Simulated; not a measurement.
# Pr2Ge4, RPBE: a self-consistent calculation at fixed positions

Program: an electronic-structure code (development build), plane waves with its own PAW datasets. The cell is a known structure type with other elements put in, at an estimated volume. It was generated, and needn't be a real material.

## Input

Lengths are in Å, energies in eV and positions fractional. Keys for the starting density, mixing and convergence are left out.

```yaml
crystal:
  lattice:
    - [4.19016865, 0.0, 0.0]
    - [2.09508382, -8.23933609, 0.0]
    - [0.0, 0.0, -4.04696692]
  atoms:
    - { symbol: Pr, position: [0.10358, 0.79284, 0.75] }
    - { symbol: Pr, position: [0.89642, 0.20716, 0.25] }
    - { symbol: Ge, position: [0.7473, 0.5054, 0.75] }
    - { symbol: Ge, position: [0.2527, 0.4946, 0.25] }
    - { symbol: Ge, position: [0.44727, 0.10546, 0.75] }
    - { symbol: Ge, position: [0.55273, 0.89454, 0.25] }
kpoints:
  mp_grid: { grid: [5, 3, 5], shift: [0.5, 0.0, 0.5] }
magnetization:
  spin_polarized: false
scf:
  occupations: { method: gaussian, width: 0.2125 }
  lower_state_search: "off"
hamiltonian:
  pseudopotentials: { kind: paw }
  xc: rpbe
basis:
  ecutwfc: 420
```

## Result

- Free energy: -31094.1339 eV per cell, -5182.3557 eV per atom (its zero depends on the PAW datasets)
- Energy extrapolated to zero smearing: -31093.8584 eV per cell
- Valence electrons: 82
- k-points at the start of the run: 24
- Spin: not polarised

Electrons near each atom are the smooth valence density's integral over a sphere (radii in Å: Pr 1.40, Ge 1.40). The spheres may overlap, only waves up to 11 Å⁻¹ are summed, and the values aren't ionic charges.

| Atom | Electrons |
|---|---|
| Pr 1 | 10.45 |
| Pr 2 | 10.45 |
| Ge 3 | 12.72 |
| Ge 4 | 12.72 |
| Ge 5 | 12.97 |
| Ge 6 | 12.97 |

Long-wave Fourier components of the smooth valence density, as the integral over the cell of the density times exp(-iG·r), in electrons:

| h k l | d, Å | Re | Im |
|---|---|---|---|
| 0 1 0 | 8.239 | 0.50 | 0.00 |
| 0 2 0 | 4.120 | 14.1 | 0.00 |
| 1 0 0 | 4.061 | -8.98 | 0.00 |
| 1 1 0 | 4.061 | -8.98 | 0.00 |
| 0 1 1 | 3.632 | -1.10 | 0.00 |
| 0 1 -1 | 3.632 | 1.10 | 0.00 |
| 1 -1 0 | 3.332 | -14.8 | 0.00 |
| 1 2 0 | 3.332 | -14.8 | 0.00 |
| 0 2 1 | 2.887 | 14.3 | 0.00 |
| 0 2 -1 | 2.887 | -14.3 | 0.00 |
| 1 0 1 | 2.867 | -6.43 | 0.00 |
| 1 0 -1 | 2.867 | 6.43 | 0.00 |
| 1 1 1 | 2.867 | 6.43 | 0.00 |
| 1 1 -1 | 2.867 | -6.43 | 0.00 |

This state isn't known to be the ground state. Spin polarisation was switched off, and a magnetic state may lie much lower.
